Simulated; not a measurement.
# Sc5Te5, r2SCAN: a self-consistent calculation at fixed positions

Program: an electronic-structure code (development build), plane waves with its own PAW datasets. The cell is a slab in vacuum. It was generated, and needn't be a real material.

## Input

Lengths are in Å, energies in eV and positions fractional. Keys for the starting density, mixing and convergence are left out.

```yaml
crystal:
  lattice:
    - [4.359705, 0.0, 0.0]
    - [2.153079, 3.724865, 0.0]
    - [0.0, 0.0, 32.12980401]
  atoms:
    - { symbol: Sc, position: [0.113126, 0.14053, 0.26455188] }
    - { symbol: Sc, position: [0.444264, 0.484919, 0.37500837] }
    - { symbol: Sc, position: [0.766556, 0.835055, 0.48423937] }
    - { symbol: Sc, position: [0.089625, 0.174166, 0.59586302] }
    - { symbol: Sc, position: [0.419085, 0.514159, 0.70577066] }
    - { symbol: Te, position: [0.464843, 0.464238, 0.29247473] }
    - { symbol: Te, position: [0.784873, 0.811249, 0.4029235] }
    - { symbol: Te, position: [0.09025, 0.156704, 0.51226685] }
    - { symbol: Te, position: [0.412981, 0.502986, 0.62500364] }
    - { symbol: Te, position: [0.763666, 0.837752, 0.73544812] }
kpoints:
  mp_grid: { grid: [5, 5, 1], shift: [0.0, 0.5, 0.0] }
magnetization:
  spin_polarized: false
scf:
  occupations: { method: fermi_dirac }
  lower_state_search: "off"
hamiltonian:
  pseudopotentials: { kind: paw }
  xc: r2scan
efield:
  axis: 3
  dipole_correction: true
basis:
  ecutwfc: 500
```

## Result

- Free energy: -45683.7078 eV per cell, -4568.3708 eV per atom (its zero depends on the PAW datasets)
- Energy extrapolated to zero smearing: -45683.5891 eV per cell
- Valence electrons: 135
- k-points at the start of the run: 13
- Spin: not polarised

Electrons near each atom are the smooth valence density's integral over a sphere (radii in Å: Sc 1.40, Te 1.40). The spheres may overlap, only waves up to 11 Å⁻¹ are summed, and the values aren't ionic charges.

| Atom | Electrons |
|---|---|
| Sc 1 | 9.60 |
| Sc 2 | 9.72 |
| Sc 3 | 9.74 |
| Sc 4 | 9.69 |
| Sc 5 | 9.69 |
| Te 6 | 14.46 |
| Te 7 | 14.49 |
| Te 8 | 14.47 |
| Te 9 | 14.48 |
| Te 10 | 14.36 |

Long-wave Fourier components of the smooth valence density, as its integral over the cell times exp(-iG·r), in electrons:

| h k l | d, Å | Re | Im |
|---|---|---|---|
| 0 0 1 | 32.130 | -77.4 | 0.87 |
| 0 0 2 | 16.065 | -13.3 | 0.91 |
| 0 0 3 | 10.710 | 25.3 | -1.82 |
| 0 0 4 | 8.033 | 14.4 | -0.12 |
| 0 0 5 | 6.426 | -14.7 | 0.03 |
| 0 0 6 | 5.355 | -17.8 | 3.19 |
| 0 0 7 | 4.590 | 9.72 | -1.82 |
| 0 0 8 | 4.016 | 40.5 | -6.26 |
| 1 0 0 | 3.775 | -8.47 | 0.38 |
| 1 1 0 | 3.751 | 8.38 | 8.23 |
| 1 0 1 | 3.749 | -4.37 | 0.66 |
| 1 0 -1 | 3.749 | 1.14 | -0.81 |
| 1 1 1 | 3.726 | -6.20 | -5.04 |
| 1 1 -1 | 3.726 | 3.31 | 3.77 |

This state isn't known to be the ground state.
